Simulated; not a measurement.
# Ba4Hg2, r2SCAN: a self-consistent calculation at fixed positions

Program: an electronic-structure code (development build), plane waves with its own PAW datasets. The cell is strained, with displaced atoms. It was generated, and needn't be a real material.

## Input

Lengths are in Å, energies in eV and positions fractional. Keys for the starting density, mixing and convergence are left out.

```yaml
crystal:
  lattice:
    - [-2.218494, 2.181505, 7.745127]
    - [4.306479, -0.006162, -0.034382]
    - [-0.012324, 8.579955, 0.03698]
  atoms:
    - { symbol: Ba, position: [0.66769, 0.375936, 0.382874] }
    - { symbol: Ba, position: [0.781603, 0.472815, 0.756977] }
    - { symbol: Ba, position: [0.329234, 0.614101, 0.168458] }
    - { symbol: Ba, position: [0.29742, 0.652944, 0.642029] }
    - { symbol: Hg, position: [0.022901, 0.978158, 0.054768] }
    - { symbol: Hg, position: [0.01584, 0.968591, 0.526427] }
kpoints:
  mp_grid: { grid: [3, 4, 3], shift: [0.0, 0.5, 0.0] }
magnetization:
  spin_polarized: false
scf:
  occupations: { method: fermi_dirac, width: 0.0647 }
  lower_state_search: "off"
hamiltonian:
  pseudopotentials: { kind: paw }
  xc: r2scan
basis:
  ecutwfc: 500
```

## Result

- Free energy: -51514.0259 eV per cell, -8585.6710 eV per atom (its zero depends on the PAW datasets)
- Energy extrapolated to zero smearing: -51513.9724 eV per cell
- Valence electrons: 80
- k-points at the start of the run: 18
- Spin: not polarised

Electrons near each atom are the smooth valence density's integral over a sphere (radii in Å: Ba 1.40, Hg 1.40). The spheres may overlap, only waves up to 11 Å⁻¹ are summed, and the values aren't ionic charges.

| Atom | Electrons |
|---|---|
| Ba 1 | 7.36 |
| Ba 2 | 7.40 |
| Ba 3 | 7.32 |
| Ba 4 | 7.36 |
| Hg 5 | 18.51 |
| Hg 6 | 18.65 |

Long-wave Fourier components of the smooth valence density, as its integral over the cell times exp(-iG·r), in electrons:

| h k l | d, Å | Re | Im |
|---|---|---|---|
| 0 0 1 | 8.248 | -7.93 | -1.23 |
| 1 0 0 | 7.718 | 28.1 | -4.36 |
| 1 0 1 | 6.618 | -2.18 | -1.56 |
| 1 0 -1 | 4.991 | 4.41 | -5.09 |
| 1 -1 0 | 4.165 | 21.9 | -9.60 |
| 1 0 2 | 4.142 | 11.0 | -18.1 |
| 0 1 0 | 4.131 | 14.6 | 8.33 |
| 0 0 2 | 4.124 | 17.9 | -18.8 |
| 2 0 1 | 3.936 | -2.26 | -3.71 |
| 2 0 0 | 3.859 | 15.1 | -2.64 |
| 1 -1 1 | 3.832 | 3.47 | -1.18 |
| 0 1 1 | 3.810 | 0.22 | -3.49 |
| 1 -1 -1 | 3.614 | -0.24 | 7.79 |
| 0 1 -1 | 3.587 | 3.00 | 4.15 |

This state isn't known to be the ground state.
